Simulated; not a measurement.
# C3SiH10, PBEsol: a self-consistent calculation at fixed positions

Program: an electronic-structure code (development build), plane waves with its own PAW datasets. The system is an isolated atom, molecule or cluster in a periodic box.

## Input

Lengths are in Å, energies in eV and positions fractional. Keys for the starting density, mixing and convergence are left out.

```yaml
crystal:
  lattice:
    - [14.687963, 0.0, 0.0]
    - [0.0, 14.5178, 0.0]
    - [0.0, 0.0, 12.422119]
  atoms:
    - { symbol: C, position: [0.472650431, 0.554843343, 0.51782009] }
    - { symbol: C, position: [0.37933603, 0.597128621, 0.519111248] }
    - { symbol: C, position: [0.477287886, 0.456272596, 0.486386481] }
    - { symbol: Si, position: [0.602803324, 0.421484924, 0.483766056] }
    - { symbol: H, position: [0.52163905, 0.607395955, 0.466385665] }
    - { symbol: H, position: [0.50701, 0.567686169, 0.598716528] }
    - { symbol: H, position: [0.370579168, 0.656642815, 0.564729938] }
    - { symbol: H, position: [0.33937933, 0.538963988, 0.552402722] }
    - { symbol: H, position: [0.356522644, 0.602649263, 0.435740905] }
    - { symbol: H, position: [0.456256498, 0.449837806, 0.401283472] }
    - { symbol: H, position: [0.447274205, 0.41647309, 0.53338991] }
    - { symbol: H, position: [0.638064734, 0.404106958, 0.588700585] }
    - { symbol: H, position: [0.610802214, 0.343357185, 0.416358578] }
    - { symbol: H, position: [0.66062067, 0.495124022, 0.421944924] }
kpoints:
  mp_grid: { grid: [1, 1, 1], shift: [0.0, 0.0, 0.0] }
magnetization:
  spin_polarized: false
scf:
  occupations: { method: fermi_dirac }
  lower_state_search: "off"
hamiltonian:
  pseudopotentials: { kind: paw }
  xc: pbesol
basis:
  ecutwfc: 420
```

## Result

- Free energy: -1518.1481 eV per cell, -108.4391 eV per atom (its zero depends on the PAW datasets)
- Energy extrapolated to zero smearing: -1518.1481 eV per cell
- Valence electrons: 26
- k-points at the start of the run: 1
- Spin: not polarised

Electrons near each atom are the smooth valence density's integral over a sphere (radii in Å: C 1.06, Si 1.40, H 0.66). The spheres may overlap, only waves up to 11 Å⁻¹ are summed, and the values aren't ionic charges.

| Atom | Electrons |
|---|---|
| C 1 | 4.56 |
| C 2 | 4.70 |
| C 3 | 4.74 |
| Si 4 | 4.17 |
| H 5 | 0.74 |
| H 6 | 0.83 |
| H 7 | 0.93 |
| H 8 | 0.85 |
| H 9 | 0.87 |
| H 10 | 0.85 |
| H 11 | 1.10 |
| H 12 | 0.75 |
| H 13 | 0.76 |
| H 14 | 0.67 |

Long-wave Fourier components of the smooth valence density, as its integral over the cell times exp(-iG·r), in electrons:

| h k l | d, Å | Re | Im |
|---|---|---|---|
| 1 0 0 | 14.688 | -21.1 | -2.08 |
| 0 1 0 | 14.518 | -22.0 | 1.17 |
| 0 0 1 | 12.422 | -24.0 | 0.03 |
| 1 1 0 | 10.325 | 22.5 | 0.97 |
| 1 -1 0 | 10.325 | 13.5 | 2.52 |
| 1 0 1 | 9.485 | 20.6 | 2.17 |
| 1 0 -1 | 9.485 | 18.5 | 2.24 |
| 0 1 1 | 9.438 | 19.2 | -1.28 |
| 0 1 -1 | 9.438 | 21.5 | -1.21 |
| 1 1 1 | 7.940 | -20.6 | -0.77 |
| 1 1 -1 | 7.940 | -21.0 | -1.26 |
| 1 -1 1 | 7.940 | -14.4 | -2.82 |
| 1 -1 -1 | 7.940 | -10.9 | -2.53 |
| 2 0 0 | 7.344 | 10.3 | 3.44 |

This state isn't known to be the ground state.
